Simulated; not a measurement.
# O4IPrBi2, a composed functional: a self-consistent calculation at fixed positions

Program: an electronic-structure code (development build), plane waves with its own PAW datasets. The cell is disordered. It was generated, and needn't be a real material.

## Input

Lengths are in Å, energies in eV and positions fractional. Keys for the starting density, mixing and convergence are left out.

```yaml
crystal:
  lattice:
    - [6.833527, -0.14173, 0.392736]
    - [0.734577, 4.818101, 0.045187]
    - [1.015198, -0.121479, 4.767215]
  atoms:
    - { symbol: O, position: [0.854476, 0.125763, 0.741865] }
    - { symbol: O, position: [0.969248, 0.096614, 0.14293] }
    - { symbol: O, position: [0.876245, 0.379598, 0.430119] }
    - { symbol: O, position: [0.679314, 0.028905, 0.129678] }
    - { symbol: I, position: [0.548223, 0.221155, 0.604148] }
    - { symbol: Pr, position: [0.001185, 0.597959, 0.880377] }
    - { symbol: Bi, position: [0.20791, 0.068039, 0.428959] }
    - { symbol: Bi, position: [0.479616, 0.721379, 0.949475] }
kpoints:
  mp_grid: { grid: [3, 4, 4], shift: [0.0, 0.0, 0.0] }
magnetization:
  spin_polarized: false
scf:
  occupations: { method: fermi_dirac }
  lower_state_search: "off"
hamiltonian:
  pseudopotentials: { kind: paw }
  xc: { exchange: { pbe: 0.48, rpw86: 0.52 }, correlation: pbe }
basis:
  ecutwfc: 420
```

## Result

- Free energy: -41658.0717 eV per cell, -5207.2590 eV per atom (its zero depends on the PAW datasets)
- Energy extrapolated to zero smearing: -41657.8011 eV per cell
- Valence electrons: 84
- k-points at the start of the run: 26
- Spin: not polarised

Electrons near each atom are the smooth valence density's integral over a sphere (radii in Å: O 0.95, I 1.40, Pr 1.40, Bi 1.40). The spheres may overlap, only waves up to 11 Å⁻¹ are summed, and the values aren't ionic charges.

| Atom | Electrons |
|---|---|
| O 1 | 5.43 |
| O 2 | 5.42 |
| O 3 | 5.44 |
| O 4 | 5.40 |
| I 5 | 15.08 |
| Pr 6 | 10.26 |
| Bi 7 | 12.84 |
| Bi 8 | 12.85 |

Long-wave Fourier components of the smooth valence density, as the integral over the cell of the density times exp(-iG·r), in electrons:

| h k l | d, Å | Re | Im |
|---|---|---|---|
| 1 0 0 | 6.546 | -2.48 | 5.07 |
| 0 1 0 | 4.831 | 13.0 | -13.1 |
| 0 0 1 | 4.701 | -1.71 | 7.76 |
| 1 0 1 | 4.412 | -3.28 | -1.84 |
| 1 1 0 | 4.156 | 4.80 | -4.62 |
| 1 -1 0 | 3.665 | -9.62 | -0.07 |
| 1 0 -1 | 3.414 | 4.80 | 10.8 |
| 0 1 -1 | 3.403 | -4.61 | 31.9 |
| 1 1 1 | 3.377 | -10.3 | 1.00 |
| 0 1 1 | 3.337 | -6.40 | 15.4 |
| 2 0 0 | 3.273 | 16.2 | -1.09 |
| 1 -1 1 | 3.150 | 3.53 | 15.2 |
| 2 0 1 | 3.098 | 9.62 | 16.9 |
| 1 1 -1 | 2.904 | 10.6 | -1.09 |

This state isn't known to be the ground state. Spin polarisation was switched off, and a magnetic state may lie much lower.
